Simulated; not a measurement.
# O6B2Tl6, r2SCAN: a self-consistent calculation at fixed positions

Program: an electronic-structure code (development build), plane waves with its own PAW datasets. The cell is strained, with displaced atoms. It was generated, and needn't be a real material.

## Input

Lengths are in Å, energies in eV and positions fractional. Keys for the starting density, mixing and convergence are left out.

```yaml
crystal:
  lattice:
    - [9.183745, -0.052425, 0.278813]
    - [-4.637274, 8.29879, -0.217787]
    - [0.113479, -0.036837, 3.794032]
  atoms:
    - { symbol: O, position: [0.560432, 0.139369, 0.265612] }
    - { symbol: O, position: [0.404323, 0.560025, 0.748459] }
    - { symbol: O, position: [0.830951, 0.412025, 0.265692] }
    - { symbol: O, position: [0.4413, 0.866874, 0.735781] }
    - { symbol: O, position: [0.599682, 0.435642, 0.280902] }
    - { symbol: O, position: [0.146975, 0.586505, 0.793875] }
    - { symbol: B, position: [0.685059, 0.349265, 0.218138] }
    - { symbol: B, position: [0.3372, 0.690729, 0.691579] }
    - { symbol: Tl, position: [0.325076, 0.354507, 0.247655] }
    - { symbol: Tl, position: [0.949026, 0.287087, 0.683859] }
    - { symbol: Tl, position: [0.642033, 0.928962, 0.221316] }
    - { symbol: Tl, position: [0.712634, 0.657281, 0.757008] }
    - { symbol: Tl, position: [0.061397, 0.706436, 0.2699] }
    - { symbol: Tl, position: [0.351276, 0.030638, 0.747776] }
kpoints:
  mp_grid: { grid: [3, 2, 5], shift: [0.5, 0.5, 0.5] }
magnetization:
  spin_polarized: false
scf:
  occupations: { method: cold, width: 0.0259 }
  lower_state_search: "off"
hamiltonian:
  pseudopotentials: { kind: paw }
  xc: r2scan
basis:
  ecutwfc: 500
```

## Result

- Free energy: -72475.9910 eV per cell, -5176.8565 eV per atom (its zero depends on the PAW datasets)
- Energy extrapolated to zero smearing: -72475.9910 eV per cell
- Valence electrons: 120
- k-points at the start of the run: 15
- Spin: not polarised

Electrons near each atom are the smooth valence density's integral over a sphere (radii in Å: O 0.95, B 1.15, Tl 1.40). The spheres may overlap, only waves up to 11 Å⁻¹ are summed, and the values aren't ionic charges.

| Atom | Electrons |
|---|---|
| O 1 | 5.60 |
| O 2 | 5.61 |
| O 3 | 6.02 |
| O 4 | 5.81 |
| O 5 | 5.83 |
| O 6 | 5.67 |
| B 7 | 5.28 |
| B 8 | 3.52 |
| Tl 9 | 11.22 |
| Tl 10 | 11.13 |
| Tl 11 | 11.20 |
| Tl 12 | 11.18 |
| Tl 13 | 11.21 |
| Tl 14 | 11.33 |

Long-wave Fourier components of the smooth valence density, as the integral over the cell of the density times exp(-iG·r), in electrons:

| h k l | d, Å | Re | Im |
|---|---|---|---|
| 0 1 0 | 8.271 | -12.9 | 3.08 |
| 1 -1 0 | 8.056 | -15.9 | -1.59 |
| 1 0 0 | 7.986 | -16.7 | 0.65 |
| 1 -2 0 | 4.747 | -18.0 | 2.78 |
| 1 1 0 | 4.704 | -14.5 | -1.27 |
| 2 -1 0 | 4.585 | -14.2 | 2.23 |
| 0 2 0 | 4.136 | 1.22 | 4.11 |
| 2 -2 0 | 4.028 | 1.85 | 2.41 |
| 2 0 0 | 3.993 | 0.54 | 1.44 |
| 0 0 1 | 3.788 | -3.89 | -0.79 |
| 1 -1 1 | 3.513 | -10.5 | -0.50 |
| 1 0 1 | 3.482 | 9.59 | 1.14 |
| 0 1 -1 | 3.469 | 13.5 | 1.47 |
| 0 1 1 | 3.420 | -10.3 | 5.85 |

This state isn't known to be the ground state.
